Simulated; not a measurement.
# Ce2BiO2, r2SCAN: a self-consistent calculation at fixed positions

Program: an electronic-structure code (development build), plane waves with its own PAW datasets. The cell matches entry 2106025 of the Crystallography Open Database, at 1.025 times its volume per atom.

## Input

Lengths are in Å, energies in eV and positions fractional. Keys for the starting density, mixing and convergence are left out.

```yaml
crystal:
  lattice:
    - [0.0, 4.067725, 0.0]
    - [4.067725, 0.0, 0.0]
    - [2.033863, 2.033863, -6.925418]
  atoms:
    - { symbol: Ce, position: [0.344, 0.344, 0.312], spin: 1.0 }
    - { symbol: Ce, position: [0.656, 0.656, 0.688], spin: 1.0 }
    - { symbol: Bi, position: [0.0, 0.0, 0.0] }
    - { symbol: O, position: [0.25, 0.75, 0.5] }
    - { symbol: O, position: [0.75, 0.25, 0.5] }
kpoints:
  mp_grid: { grid: [5, 5, 3], shift: [0.0, 0.0, 0.0] }
magnetization:
  spin_polarized: true
scf:
  occupations: { method: fermi_dirac, width: 0.0166 }
hamiltonian:
  pseudopotentials: { kind: paw }
  xc: r2scan
basis:
  ecutwfc: 500
```

## Result

- Free energy: -26736.6174 eV per cell, -5347.3235 eV per atom (its zero depends on the PAW datasets)
- Energy extrapolated to zero smearing: -26736.6158 eV per cell
- Valence electrons: 51
- k-points at the start of the run: 38 (the crystal's symmetry wasn't imposed)
- Spin: collinear
- Total spin moment of the cell: about 1.8 μB

Electrons near each atom are the smooth valence density's integral over a sphere (radii in Å: Ce 1.40, Bi 1.40, O 0.95). The spheres may overlap, only waves up to 11 Å⁻¹ are summed, and the values aren't ionic charges. The spin moments are the program's own, from other spheres that don't overlap.

| Atom | Electrons | Spin moment, μB |
|---|---|---|
| Ce 1 | 9.26 | 0.85 |
| Ce 2 | 9.26 | 0.85 |
| Bi 3 | 12.93 | -0.03 |
| O 4 | 5.69 | -0.03 |
| O 5 | 5.69 | -0.03 |

Long-wave Fourier components of the smooth valence density, as its integral over the cell times exp(-iG·r), in electrons:

| h k l | d, Å | Re | Im |
|---|---|---|---|
| 0 0 1 | 6.925 | -5.78 | 0.00 |
| 0 1 1 | 3.903 | 2.88 | 0.00 |
| 1 0 1 | 3.903 | 2.88 | 0.00 |
| 0 1 0 | 3.903 | 2.88 | 0.00 |
| 1 0 0 | 3.903 | 2.88 | 0.00 |
| 0 0 2 | 3.463 | 11.0 | 0.00 |
| 0 1 2 | 3.052 | 17.3 | 0.00 |
| 1 0 2 | 3.052 | 17.3 | 0.00 |
| 0 1 -1 | 3.052 | 17.3 | 0.00 |
| 1 0 -1 | 3.052 | 17.3 | 0.00 |
| 1 -1 0 | 2.876 | 7.19 | 0.00 |
| 1 1 1 | 2.876 | 7.19 | 0.02 |
| 1 1 2 | 2.656 | 12.3 | 0.00 |
| 1 -1 1 | 2.656 | 12.3 | 0.00 |

A later search on this cell and these settings reached a state 1.0 meV per atom lower, so the state above isn't the ground state. An open f shell has many self-consistent states, and a run often ends in a higher one.
